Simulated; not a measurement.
# CCl4, a composed functional: a self-consistent calculation at fixed positions

Program: an electronic-structure code (development build), plane waves with its own PAW datasets. The system is an isolated atom, molecule or cluster in a periodic box.

## Input

Lengths are in Å, energies in eV and positions fractional. Keys for the starting density, mixing and convergence are left out.

```yaml
crystal:
  lattice:
    - [10.702725, 0.0, 0.0]
    - [0.0, 10.492894, 0.0]
    - [0.0, 0.0, 10.64877]
  atoms:
    - { symbol: C, position: [0.499030307, 0.520440566, 0.536047332] }
    - { symbol: Cl, position: [0.541395806, 0.379576168, 0.625980022] }
    - { symbol: Cl, position: [0.627865573, 0.620423832, 0.529129089] }
    - { symbol: Cl, position: [0.458829274, 0.466746246, 0.374019978] }
    - { symbol: Cl, position: [0.372134427, 0.598387056, 0.601413028] }
kpoints:
  mp_grid: { grid: [1, 1, 1], shift: [0.0, 0.0, 0.0] }
magnetization:
  spin_polarized: false
scf:
  occupations: { method: fermi_dirac }
  lower_state_search: "off"
hamiltonian:
  pseudopotentials: { kind: paw }
  xc: { exchange: r2scan, correlation: pbe }
basis:
  ecutwfc: 500
```

## Result

- Free energy: -4587.1731 eV per cell, -917.4346 eV per atom (its zero depends on the PAW datasets)
- Energy extrapolated to zero smearing: -4587.1731 eV per cell
- Valence electrons: 32
- k-points at the start of the run: 1
- Spin: not polarised

Electrons near each atom are the smooth valence density's integral over a sphere (radii in Å: C 1.06, Cl 1.28). The spheres may overlap, only waves up to 11 Å⁻¹ are summed, and the values aren't ionic charges.

| Atom | Electrons |
|---|---|
| C 1 | 4.11 |
| Cl 2 | 6.32 |
| Cl 3 | 6.41 |
| Cl 4 | 6.27 |
| Cl 5 | 6.41 |

Long-wave Fourier components of the smooth valence density, as its integral over the cell times exp(-iG·r), in electrons:

| h k l | d, Å | Re | Im |
|---|---|---|---|
| 1 0 0 | 10.703 | -25.8 | -0.01 |
| 0 0 1 | 10.649 | -24.8 | 5.92 |
| 0 1 0 | 10.493 | -25.2 | 2.88 |
| 1 0 1 | 7.549 | 19.3 | -4.91 |
| 1 0 -1 | 7.549 | 20.1 | 3.38 |
| 1 1 0 | 7.493 | 20.8 | 0.21 |
| 1 -1 0 | 7.493 | 20.2 | 1.35 |
| 0 1 1 | 7.474 | 18.5 | -7.07 |
| 0 1 -1 | 7.474 | 20.3 | -0.04 |
| 1 1 1 | 6.128 | -14.8 | 5.56 |
| 1 1 -1 | 6.128 | -15.7 | -2.63 |
| 1 -1 1 | 6.128 | -15.7 | -1.10 |
| 1 -1 -1 | 6.128 | -16.3 | -1.93 |
| 2 0 0 | 5.351 | 12.5 | 0.02 |

This state isn't known to be the ground state.
